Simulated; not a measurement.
# F6VRb2K, a composed functional: a self-consistent calculation at fixed positions

Program: an electronic-structure code (development build), plane waves with its own PAW datasets. The cell is a known structure type with other elements put in, then strained and with its atoms displaced. It was generated, and needn't be a real material.

## Input

Lengths are in Å, energies in eV and positions fractional. Keys for the starting density, mixing and convergence are left out.

```yaml
crystal:
  lattice:
    - [0.040197, 4.421205, 4.516857]
    - [4.330356, 0.028456, 4.528599]
    - [4.373497, 4.476088, -0.014685]
  atoms:
    - { symbol: F, position: [0.793933, 0.183179, 0.229193] }
    - { symbol: F, position: [0.213321, 0.772978, 0.223538] }
    - { symbol: F, position: [0.206628, 0.789421, 0.801142] }
    - { symbol: F, position: [0.769933, 0.214739, 0.802792] }
    - { symbol: F, position: [0.220723, 0.237106, 0.773197] }
    - { symbol: F, position: [0.771674, 0.788793, 0.207029] }
    - { symbol: V, position: [0.996174, 0.002536, 0.997299] }
    - { symbol: Rb, position: [0.249363, 0.258746, 0.255191] }
    - { symbol: Rb, position: [0.770172, 0.740827, 0.744444] }
    - { symbol: K, position: [0.50437, 0.487386, 0.531552] }
kpoints:
  mp_grid: { grid: [4, 4, 4], shift: [0.5, 0.5, 0.5] }
magnetization:
  spin_polarized: false
scf:
  occupations: { method: fermi_dirac }
  lower_state_search: "off"
hamiltonian:
  pseudopotentials: { kind: paw }
  xc:
    exchange: { pbe: { weight: 1.0, kappa: 1.008, mu: 0.1505 } }
    correlation: { pbe: { weight: 1.0, beta: 0.0625 } }
basis:
  ecutwfc: 420
```

## Result

- Free energy: -15697.1657 eV per cell, -1569.7166 eV per atom (its zero depends on the PAW datasets)
- Energy extrapolated to zero smearing: -15696.9852 eV per cell
- Valence electrons: 82
- k-points at the start of the run: 32
- Spin: not polarised

Electrons near each atom are the smooth valence density's integral over a sphere (radii in Å: F 0.96, V 1.40, Rb 1.40, K 1.40). The spheres may overlap, only waves up to 11 Å⁻¹ are summed, and the values aren't ionic charges.

| Atom | Electrons |
|---|---|
| F 1 | 6.76 |
| F 2 | 6.71 |
| F 3 | 6.77 |
| F 4 | 6.75 |
| F 5 | 6.69 |
| F 6 | 6.70 |
| V 7 | 13.63 |
| Rb 8 | 7.45 |
| Rb 9 | 7.45 |
| K 10 | 7.94 |

Long-wave Fourier components of the smooth valence density, as its integral over the cell times exp(-iG·r), in electrons:

| h k l | d, Å | Re | Im |
|---|---|---|---|
| 0 0 1 | 5.159 | 12.2 | 1.15 |
| 1 1 1 | 5.137 | 12.4 | 1.21 |
| 0 1 0 | 5.090 | 11.7 | -0.42 |
| 1 0 0 | 5.073 | 12.4 | 0.53 |
| 1 1 0 | 4.530 | 18.0 | 4.12 |
| 1 0 1 | 4.434 | 18.3 | -0.12 |
| 0 1 1 | 4.331 | 19.4 | -1.50 |
| 0 1 -1 | 3.178 | 12.9 | 3.50 |
| 2 1 1 | 3.159 | 12.6 | -2.67 |
| 1 0 -1 | 3.131 | 13.2 | 1.41 |
| 1 2 1 | 3.130 | 13.7 | -0.11 |
| 1 1 2 | 3.128 | 13.7 | 0.61 |
| 1 -1 0 | 3.069 | 13.6 | 1.09 |
| 1 1 -1 | 2.725 | 2.55 | 0.16 |

This state isn't known to be the ground state.
